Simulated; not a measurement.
# NdAs2Ni2, r2SCAN: a self-consistent calculation at fixed positions

Program: an electronic-structure code (development build), plane waves with its own PAW datasets. The cell is a known structure type with other elements put in, at an estimated volume. It was generated, and needn't be a real material.

## Input

Lengths are in Å, energies in eV and positions fractional. Keys for the starting density, mixing and convergence are left out.

```yaml
crystal:
  lattice:
    - [0.0, 4.072166, 0.0]
    - [4.072166, 0.0, 0.0]
    - [2.036083, 2.036083, -4.886703]
  atoms:
    - { symbol: Nd, position: [0.0, 0.0, 0.0] }
    - { symbol: As, position: [0.375, 0.375, 0.25] }
    - { symbol: As, position: [0.625, 0.625, 0.75] }
    - { symbol: Ni, position: [0.75, 0.25, 0.5] }
    - { symbol: Ni, position: [0.25, 0.75, 0.5] }
kpoints:
  mp_grid: { grid: [5, 5, 4], shift: [0.0, 0.0, 0.0] }
magnetization:
  spin_polarized: false
scf:
  occupations: { method: fermi_dirac }
  lower_state_search: standard
hamiltonian:
  pseudopotentials: { kind: paw }
  xc: r2scan
basis:
  ecutwfc: 500
```

## Result

- Free energy: -28766.4479 eV per cell, -5753.2896 eV per atom (its zero depends on the PAW datasets)
- Energy extrapolated to zero smearing: -28766.2570 eV per cell
- Valence electrons: 80
- k-points at the start of the run: 51 (the crystal's symmetry wasn't imposed)
- Spin: not polarised

Electrons near each atom are the smooth valence density's integral over a sphere (radii in Å: Nd 1.40, As 1.40, Ni 1.38). The spheres may overlap, only waves up to 11 Å⁻¹ are summed, and the values aren't ionic charges.

| Atom | Electrons |
|---|---|
| Nd 1 | 11.61 |
| As 2 | 14.44 |
| As 3 | 14.44 |
| Ni 4 | 17.88 |
| Ni 5 | 17.88 |

Long-wave Fourier components of the smooth valence density, as its integral over the cell times exp(-iG·r), in electrons:

| h k l | d, Å | Re | Im |
|---|---|---|---|
| 0 0 1 | 4.887 | -22.0 | 0.00 |
| 0 1 0 | 3.759 | -7.82 | 0.00 |
| 0 1 1 | 3.759 | -7.82 | 0.00 |
| 1 0 0 | 3.759 | -7.82 | 0.00 |
| 1 0 1 | 3.759 | -7.82 | 0.00 |
| 1 1 1 | 2.880 | -1.11 | 0.00 |
| 1 -1 0 | 2.880 | -1.11 | 0.00 |
| 0 1 2 | 2.544 | 17.8 | 0.00 |
| 0 1 -1 | 2.544 | 17.8 | 0.00 |
| 1 0 2 | 2.544 | 17.8 | 0.00 |
| 1 0 -1 | 2.544 | 17.8 | 0.00 |
| 1 1 0 | 2.481 | 29.6 | 0.00 |
| 1 1 2 | 2.481 | 29.6 | 0.00 |
| 1 -1 1 | 2.481 | 29.6 | 0.00 |

This state isn't known to be the ground state.
